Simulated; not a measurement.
# Al2F2O8, LDA: a self-consistent calculation at fixed positions

Program: an electronic-structure code (development build), plane waves with its own PAW datasets. The cell is a known structure type with other elements put in, at an estimated volume, with no exact symmetry. It was generated, and needn't be a real material.

## Input

Lengths are in Å, energies in eV and positions fractional. Keys for the starting density, mixing and convergence are left out.

```yaml
crystal:
  lattice:
    - [4.69198989, -0.01212058, 0.03488388]
    - [-2.32751881, 4.24893777, 0.05001276]
    - [0.05700105, 0.12652365, 8.04646548]
  atoms:
    - { symbol: Al, position: [0.353395, 0.633276, 0.062705] }
    - { symbol: Al, position: [0.630595, 0.353371, 0.566256] }
    - { symbol: F, position: [0.322316, 0.704686, 0.439449] }
    - { symbol: F, position: [0.679004, 0.286104, 0.934823] }
    - { symbol: O, position: [0.339658, 0.670576, 0.259927] }
    - { symbol: O, position: [0.668625, 0.328632, 0.764046] }
    - { symbol: O, position: [0.53401, 0.970264, 0.974712] }
    - { symbol: O, position: [0.455012, 0.016734, 0.477413] }
    - { symbol: O, position: [0.999048, 0.448476, 0.988946] }
    - { symbol: O, position: [0.986171, 0.549536, 0.484636] }
    - { symbol: O, position: [0.532577, 0.435376, 0.027391] }
    - { symbol: O, position: [0.465961, 0.553816, 0.525462] }
kpoints:
  mp_grid: { grid: [5, 4, 3], shift: [0.0, 0.5, 0.5] }
magnetization:
  spin_polarized: false
scf:
  occupations: { method: fermi_dirac }
  lower_state_search: "off"
hamiltonian:
  pseudopotentials: { kind: paw }
  xc: lda
basis:
  ecutwfc: 420
```

## Result

- Free energy: -7006.9830 eV per cell, -583.9152 eV per atom (its zero depends on the PAW datasets)
- Energy extrapolated to zero smearing: -7006.9730 eV per cell
- Valence electrons: 68
- k-points at the start of the run: 30
- Spin: not polarised

Electrons near each atom are the smooth valence density's integral over a sphere (radii in Å: Al 1.40, F 0.96, O 0.95). The spheres may overlap, only waves up to 11 Å⁻¹ are summed, and the values aren't ionic charges.

| Atom | Electrons |
|---|---|
| Al 1 | 6.81 |
| Al 2 | 6.78 |
| F 3 | 7.23 |
| F 4 | 7.30 |
| O 5 | 5.79 |
| O 6 | 5.88 |
| O 7 | 5.93 |
| O 8 | 5.89 |
| O 9 | 5.88 |
| O 10 | 5.85 |
| O 11 | 5.85 |
| O 12 | 5.92 |

Long-wave Fourier components of the smooth valence density, as its integral over the cell times exp(-iG·r), in electrons:

| h k l | d, Å | Re | Im |
|---|---|---|---|
| 0 0 1 | 8.043 | 0.11 | 0.03 |
| 0 1 0 | 4.241 | -18.6 | -0.09 |
| 1 0 0 | 4.108 | -21.1 | 0.18 |
| 1 -1 0 | 4.103 | -24.5 | -0.15 |
| 0 0 2 | 4.021 | 28.3 | 9.10 |
| 0 1 1 | 3.802 | 12.9 | -13.7 |
| 0 1 -1 | 3.704 | -12.3 | -14.3 |
| 1 0 1 | 3.701 | -12.6 | 12.1 |
| 1 -1 -1 | 3.659 | -10.4 | -3.08 |
| 1 -1 1 | 3.651 | 9.38 | -3.89 |
| 1 0 -1 | 3.618 | 12.5 | 12.0 |
| 0 1 2 | 2.965 | -5.50 | 2.13 |
| 1 0 2 | 2.915 | -6.62 | -1.61 |
| 1 -1 -2 | 2.876 | -9.30 | 11.2 |

This state isn't known to be the ground state.
